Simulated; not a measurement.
# SeSb4Ag2Cs2, PBE: a self-consistent calculation at fixed positions

Program: an electronic-structure code (development build), plane waves with its own PAW datasets. The cell is a known structure type with other elements put in, at an estimated volume. It was generated, and needn't be a real material.

## Input

Lengths are in Å, energies in eV and positions fractional. Keys for the starting density, mixing and convergence are left out.

```yaml
crystal:
  lattice:
    - [6.505841, 0.0, 0.0]
    - [3.252921, -7.579485, 0.0]
    - [0.0, 0.0, -6.515838]
  atoms:
    - { symbol: Se, position: [0.0, 0.0, 0.0] }
    - { symbol: Sb, position: [0.13618, 0.21242, 0.24098] }
    - { symbol: Sb, position: [0.86382, 0.78758, 0.24098] }
    - { symbol: Sb, position: [0.3486, 0.78758, 0.75902] }
    - { symbol: Sb, position: [0.6514, 0.21242, 0.75902] }
    - { symbol: Ag, position: [0.0, 0.0, 0.5] }
    - { symbol: Ag, position: [0.5, 0.0, 0.0] }
    - { symbol: Cs, position: [0.5, 0.5, 0.2603] }
    - { symbol: Cs, position: [0.0, 0.5, 0.7397] }
kpoints:
  mp_grid: { grid: [3, 3, 3], shift: [0.0, 0.5, 0.0] }
magnetization:
  spin_polarized: false
scf:
  occupations: { method: fermi_dirac }
  lower_state_search: "off"
hamiltonian:
  pseudopotentials: { kind: paw }
  xc: pbe
basis:
  ecutwfc: 420
```

## Result

- Free energy: -57929.1109 eV per cell, -6436.5679 eV per atom (its zero depends on the PAW datasets)
- Energy extrapolated to zero smearing: -57928.9713 eV per cell
- Valence electrons: 132
- k-points at the start of the run: 8
- Spin: not polarised

Electrons near each atom are the smooth valence density's integral over a sphere (radii in Å: Se 1.40, Sb 1.40, Ag 1.40, Cs 1.40). The spheres may overlap, only waves up to 11 Å⁻¹ are summed, and the values aren't ionic charges.

| Atom | Electrons |
|---|---|
| Se 1 | 14.91 |
| Sb 2 | 13.03 |
| Sb 3 | 13.03 |
| Sb 4 | 13.03 |
| Sb 5 | 13.03 |
| Ag 6 | 18.06 |
| Ag 7 | 18.07 |
| Cs 8 | 6.69 |
| Cs 9 | 6.69 |

Long-wave Fourier components of the smooth valence density, as its integral over the cell times exp(-iG·r), in electrons:

| h k l | d, Å | Re | Im |
|---|---|---|---|
| 0 1 0 | 7.580 | 48.4 | 0.00 |
| 0 0 1 | 6.516 | 16.6 | 0.00 |
| 1 0 0 | 5.979 | 16.1 | 0.00 |
| 1 1 0 | 5.979 | 16.1 | 0.00 |
| 0 1 1 | 4.941 | 14.7 | 0.00 |
| 0 1 -1 | 4.941 | 14.7 | 0.00 |
| 1 0 1 | 4.405 | -17.9 | -17.9 |
| 1 0 -1 | 4.405 | -17.9 | 17.9 |
| 1 1 1 | 4.405 | -17.9 | 17.9 |
| 1 1 -1 | 4.405 | -17.9 | -17.9 |
| 1 -1 0 | 3.991 | 11.5 | 0.00 |
| 1 2 0 | 3.991 | 11.5 | 0.00 |
| 0 2 0 | 3.790 | 12.6 | 0.00 |
| 1 -1 1 | 3.403 | -15.7 | -42.7 |

This state isn't known to be the ground state.
